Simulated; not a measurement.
# O7In2Sb2, r2SCAN: a self-consistent calculation at fixed positions

Program: an electronic-structure code (development build), plane waves with its own PAW datasets. The cell is a known structure type with other elements put in, at an estimated volume. It was generated, and needn't be a real material.

## Input

Lengths are in Å, energies in eV and positions fractional. Keys for the starting density, mixing and convergence are left out.

```yaml
crystal:
  lattice:
    - [-3.507252, 0.0, 4.640855]
    - [1.086609, -5.112072, 0.0]
    - [3.507252, 0.0, 4.640855]
  atoms:
    - { symbol: O, position: [0.0, 0.0, 0.0] }
    - { symbol: O, position: [0.59, 0.782, 0.41] }
    - { symbol: O, position: [0.41, 0.218, 0.59] }
    - { symbol: O, position: [0.922, 0.289, 0.402] }
    - { symbol: O, position: [0.402, 0.711, 0.922] }
    - { symbol: O, position: [0.078, 0.711, 0.598] }
    - { symbol: O, position: [0.598, 0.289, 0.078] }
    - { symbol: In, position: [0.307, 0.5, 0.307] }
    - { symbol: In, position: [0.693, 0.5, 0.693] }
    - { symbol: Sb, position: [0.768, 0.092, 0.232] }
    - { symbol: Sb, position: [0.232, 0.908, 0.768] }
kpoints:
  mp_grid: { grid: [3, 4, 3], shift: [0.0, 0.5, 0.0] }
magnetization:
  spin_polarized: false
scf:
  occupations: { method: fermi_dirac }
  lower_state_search: "off"
hamiltonian:
  pseudopotentials: { kind: paw }
  xc: r2scan
basis:
  ecutwfc: 500
```

## Result

- Free energy: -28196.9606 eV per cell, -2563.3601 eV per atom (its zero depends on the PAW datasets)
- Energy extrapolated to zero smearing: -28196.9345 eV per cell
- Valence electrons: 98
- k-points at the start of the run: 12
- Spin: not polarised

Electrons near each atom are the smooth valence density's integral over a sphere (radii in Å: O 0.95, In 1.40, Sb 1.40). The spheres may overlap, only waves up to 11 Å⁻¹ are summed, and the values aren't ionic charges.

| Atom | Electrons |
|---|---|
| O 1 | 6.02 |
| O 2 | 5.80 |
| O 3 | 5.80 |
| O 4 | 5.78 |
| O 5 | 5.78 |
| O 6 | 5.78 |
| O 7 | 5.78 |
| In 8 | 11.30 |
| In 9 | 11.30 |
| Sb 10 | 14.59 |
| Sb 11 | 14.59 |

Long-wave Fourier components of the smooth valence density, as its integral over the cell times exp(-iG·r), in electrons:

| h k l | d, Å | Re | Im |
|---|---|---|---|
| 0 0 1 | 5.517 | -7.83 | 0.00 |
| 1 0 0 | 5.517 | -7.83 | 0.00 |
| 0 1 0 | 5.112 | 1.53 | 0.00 |
| 1 0 1 | 4.641 | 14.2 | 0.00 |
| 0 1 1 | 4.108 | -4.94 | 0.00 |
| 1 -1 0 | 4.108 | -4.94 | 0.00 |
| 0 1 -1 | 3.472 | 26.1 | 0.00 |
| 1 1 0 | 3.472 | 26.1 | 0.00 |
| 1 1 1 | 3.436 | 37.5 | 0.00 |
| 1 -1 1 | 3.436 | 37.5 | 0.00 |
| 1 0 -1 | 3.431 | -12.5 | 0.00 |
| 1 -1 -1 | 3.170 | -33.3 | 0.00 |
| 1 0 2 | 2.820 | 10.3 | 0.00 |
| 2 0 1 | 2.820 | 10.3 | 0.00 |

This state isn't known to be the ground state.
